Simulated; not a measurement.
# O2NaTl, BLYP: a self-consistent calculation at fixed positions

Program: an electronic-structure code (development build), plane waves with its own PAW datasets. The cell is strained, with displaced atoms. It was generated, and needn't be a real material.

## Input

Lengths are in Å, energies in eV and positions fractional. Keys for the starting density, mixing and convergence are left out.

```yaml
crystal:
  lattice:
    - [1.621215, 2.955187, -0.006503]
    - [-1.755582, 3.032764, -0.110275]
    - [0.215161, -2.106676, 5.565062]
  atoms:
    - { symbol: O, position: [0.160809, 0.326005, 0.70685] }
    - { symbol: O, position: [0.73549, 0.761616, 0.22662] }
    - { symbol: Na, position: [0.5088, 0.595997, 0.530095] }
    - { symbol: Tl, position: [0.972851, 0.093674, 0.019303] }
kpoints:
  mp_grid: { grid: [6, 6, 3], shift: [0.0, 0.0, 0.0] }
magnetization:
  spin_polarized: false
scf:
  occupations: { method: fermi_dirac, width: 0.0197 }
  lower_state_search: "off"
hamiltonian:
  pseudopotentials: { kind: paw }
  xc: blyp
basis:
  ecutwfc: 420
```

## Result

- Free energy: -14098.4553 eV per cell, -3524.6138 eV per atom (its zero depends on the PAW datasets)
- Energy extrapolated to zero smearing: -14098.4552 eV per cell
- Valence electrons: 34
- k-points at the start of the run: 56
- Spin: not polarised

Electrons near each atom are the smooth valence density's integral over a sphere (radii in Å: O 0.95, Na 1.40, Tl 1.40). The spheres may overlap, only waves up to 11 Å⁻¹ are summed, and the values aren't ionic charges.

| Atom | Electrons |
|---|---|
| O 1 | 5.52 |
| O 2 | 5.59 |
| Na 3 | 8.67 |
| Tl 4 | 11.26 |

Long-wave Fourier components of the smooth valence density, as the integral over the cell of the density times exp(-iG·r), in electrons:

| h k l | d, Å | Re | Im |
|---|---|---|---|
| 0 0 1 | 5.515 | 1.73 | 0.21 |
| 1 1 -1 | 2.962 | 0.85 | 1.01 |
| 0 1 0 | 2.908 | -1.58 | 0.54 |
| 0 1 -1 | 2.881 | 4.37 | -1.65 |
| 1 0 0 | 2.856 | 1.83 | 2.12 |
| 1 1 0 | 2.779 | 2.38 | -6.94 |
| 0 0 2 | 2.758 | 4.40 | -7.29 |
| 1 0 -1 | 2.694 | 4.04 | 1.65 |
| 1 1 -2 | 2.467 | 18.4 | -5.37 |
| 1 0 1 | 2.403 | 17.2 | 2.44 |
| 0 1 1 | 2.345 | 15.3 | -8.04 |
| 0 1 -2 | 2.304 | 0.68 | -1.83 |
| 1 1 1 | 2.178 | 0.74 | 2.09 |
| 1 0 -2 | 2.138 | -2.01 | 0.04 |

This state isn't known to be the ground state.
